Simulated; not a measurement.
# Sr4Sb4Zn2, PBE: a self-consistent calculation at fixed positions

Program: an electronic-structure code (development build), plane waves with its own PAW datasets. The cell is a known structure type with other elements put in, then strained and with its atoms displaced. It was generated, and needn't be a real material.

## Input

Lengths are in Å, energies in eV and positions fractional. Keys for the starting density, mixing and convergence are left out.

```yaml
crystal:
  lattice:
    - [0.021973, 0.12308, 6.724508]
    - [6.794118, -3.554966, 3.320971]
    - [6.709888, 3.432626, -3.27635]
  atoms:
    - { symbol: Sr, position: [0.22894, 0.119463, 0.603179] }
    - { symbol: Sr, position: [0.73501, 0.918662, 0.354696] }
    - { symbol: Sr, position: [0.126884, 0.709106, 0.046006] }
    - { symbol: Sr, position: [0.818993, 0.311087, 0.900974] }
    - { symbol: Sb, position: [0.27842, 0.806711, 0.391098] }
    - { symbol: Sb, position: [0.721463, 0.136852, 0.588587] }
    - { symbol: Sb, position: [0.187073, 0.404116, 0.786036] }
    - { symbol: Sb, position: [0.849168, 0.593378, 0.195434] }
    - { symbol: Zn, position: [0.304618, 0.524453, 0.50276] }
    - { symbol: Zn, position: [0.696844, 0.542868, 0.464244] }
kpoints:
  mp_grid: { grid: [4, 3, 3], shift: [0.5, 0.5, 0.0] }
magnetization:
  spin_polarized: false
scf:
  occupations: { method: fermi_dirac }
  lower_state_search: "off"
hamiltonian:
  pseudopotentials: { kind: paw }
  xc: pbe
basis:
  ecutwfc: 420
```

## Result

- Free energy: -46757.9078 eV per cell, -4675.7908 eV per atom (its zero depends on the PAW datasets)
- Energy extrapolated to zero smearing: -46757.9010 eV per cell
- Valence electrons: 124
- k-points at the start of the run: 18
- Spin: not polarised

Electrons near each atom are the smooth valence density's integral over a sphere (radii in Å: Sr 1.40, Sb 1.40, Zn 1.40). The spheres may overlap, only waves up to 11 Å⁻¹ are summed, and the values aren't ionic charges.

| Atom | Electrons |
|---|---|
| Sr 1 | 8.04 |
| Sr 2 | 8.06 |
| Sr 3 | 8.12 |
| Sr 4 | 8.04 |
| Sb 5 | 13.57 |
| Sb 6 | 13.24 |
| Sb 7 | 13.22 |
| Sb 8 | 13.24 |
| Zn 9 | 11.76 |
| Zn 10 | 11.39 |

Long-wave Fourier components of the smooth valence density, as its integral over the cell times exp(-iG·r), in electrons:

| h k l | d, Å | Re | Im |
|---|---|---|---|
| 0 1 1 | 6.751 | 31.9 | -0.92 |
| 0 1 0 | 6.336 | -22.1 | 5.54 |
| 0 0 1 | 6.242 | -32.6 | -2.23 |
| 1 1 0 | 6.034 | 2.40 | 5.78 |
| 1 0 -1 | 6.000 | 7.70 | 1.65 |
| 1 0 0 | 4.974 | 8.89 | 0.11 |
| 1 1 -1 | 4.797 | -4.16 | -0.17 |
| 1 -1 -1 | 4.019 | 15.6 | -11.4 |
| 1 1 1 | 3.990 | -21.3 | 0.86 |
| 1 2 0 | 3.942 | 14.2 | 7.80 |
| 1 0 -2 | 3.879 | -17.9 | 3.68 |
| 0 2 1 | 3.834 | -23.1 | 11.6 |
| 0 1 2 | 3.772 | -10.9 | -0.62 |
| 1 2 1 | 3.752 | 0.40 | -8.84 |

This state isn't known to be the ground state.
